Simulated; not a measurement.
# Ga3Ni5H, r2SCAN: a self-consistent calculation at fixed positions

Program: an electronic-structure code (development build), plane waves with its own PAW datasets. The cell is a crystal's, with a point defect. It was generated, and needn't be a real material.

## Input

Lengths are in Å, energies in eV and positions fractional. Keys for the starting density, mixing and convergence are left out.

```yaml
crystal:
  lattice:
    - [3.82662, 3.357199, -0.039306]
    - [3.918829, -3.460522, 0.05771]
    - [-0.009214, 0.054427, -3.824357]
  atoms:
    - { symbol: Ga, position: [0.262493, 0.266857, 0.504968] }
    - { symbol: Ga, position: [0.738079, 0.737552, 0.502066] }
    - { symbol: Ga, position: [0.999575, 0.000257, 0.999653] }
    - { symbol: Ni, position: [0.236678, 0.752352, 0.500283] }
    - { symbol: Ni, position: [0.750607, 0.23743, 0.503744] }
    - { symbol: Ni, position: [0.49455, 0.499564, 0.012677] }
    - { symbol: Ni, position: [0.494456, 0.005682, 0.001397] }
    - { symbol: Ni, position: [0.991814, 0.501599, 0.002412] }
    - { symbol: H, position: [0.233233, 0.206415, 0.043586] }
kpoints:
  mp_grid: { grid: [4, 4, 5], shift: [0.0, 0.5, 0.0] }
magnetization:
  spin_polarized: false
scf:
  occupations: { method: fermi_dirac, width: 0.1186 }
  lower_state_search: "off"
hamiltonian:
  pseudopotentials: { kind: paw }
  xc: r2scan
basis:
  ecutwfc: 500
```

## Result

- Free energy: -40614.2820 eV per cell, -4512.6980 eV per atom (its zero depends on the PAW datasets)
- Energy extrapolated to zero smearing: -40614.1686 eV per cell
- Valence electrons: 130
- k-points at the start of the run: 40
- Spin: not polarised

Electrons near each atom are the smooth valence density's integral over a sphere (radii in Å: Ga 1.40, Ni 1.38, H 0.66). The spheres may overlap, only waves up to 11 Å⁻¹ are summed, and the values aren't ionic charges.

| Atom | Electrons |
|---|---|
| Ga 1 | 12.41 |
| Ga 2 | 12.28 |
| Ga 3 | 12.45 |
| Ni 4 | 17.79 |
| Ni 5 | 17.79 |
| Ni 6 | 17.76 |
| Ni 7 | 17.97 |
| Ni 8 | 17.87 |
| H 9 | 0.76 |

Long-wave Fourier components of the smooth valence density, as its integral over the cell times exp(-iG·r), in electrons:

| h k l | d, Å | Re | Im |
|---|---|---|---|
| 0 1 0 | 5.185 | -5.35 | -1.19 |
| 1 0 0 | 5.049 | -5.22 | -1.00 |
| 1 1 0 | 3.872 | 4.47 | 2.18 |
| 0 0 1 | 3.823 | 5.53 | -0.90 |
| 1 -1 0 | 3.407 | -13.5 | -1.54 |
| 0 1 -1 | 3.114 | -4.31 | -2.24 |
| 1 0 1 | 3.075 | -4.62 | 0.10 |
| 0 1 1 | 3.042 | -3.69 | 0.07 |
| 1 0 -1 | 3.021 | -3.95 | -1.86 |
| 1 1 -1 | 2.726 | -13.8 | -1.80 |
| 1 1 1 | 2.715 | -14.0 | -3.01 |
| 0 2 0 | 2.592 | 4.24 | -2.61 |
| 1 -1 1 | 2.580 | 4.64 | -2.14 |
| 2 0 0 | 2.524 | 3.95 | 1.02 |

This state isn't known to be the ground state.
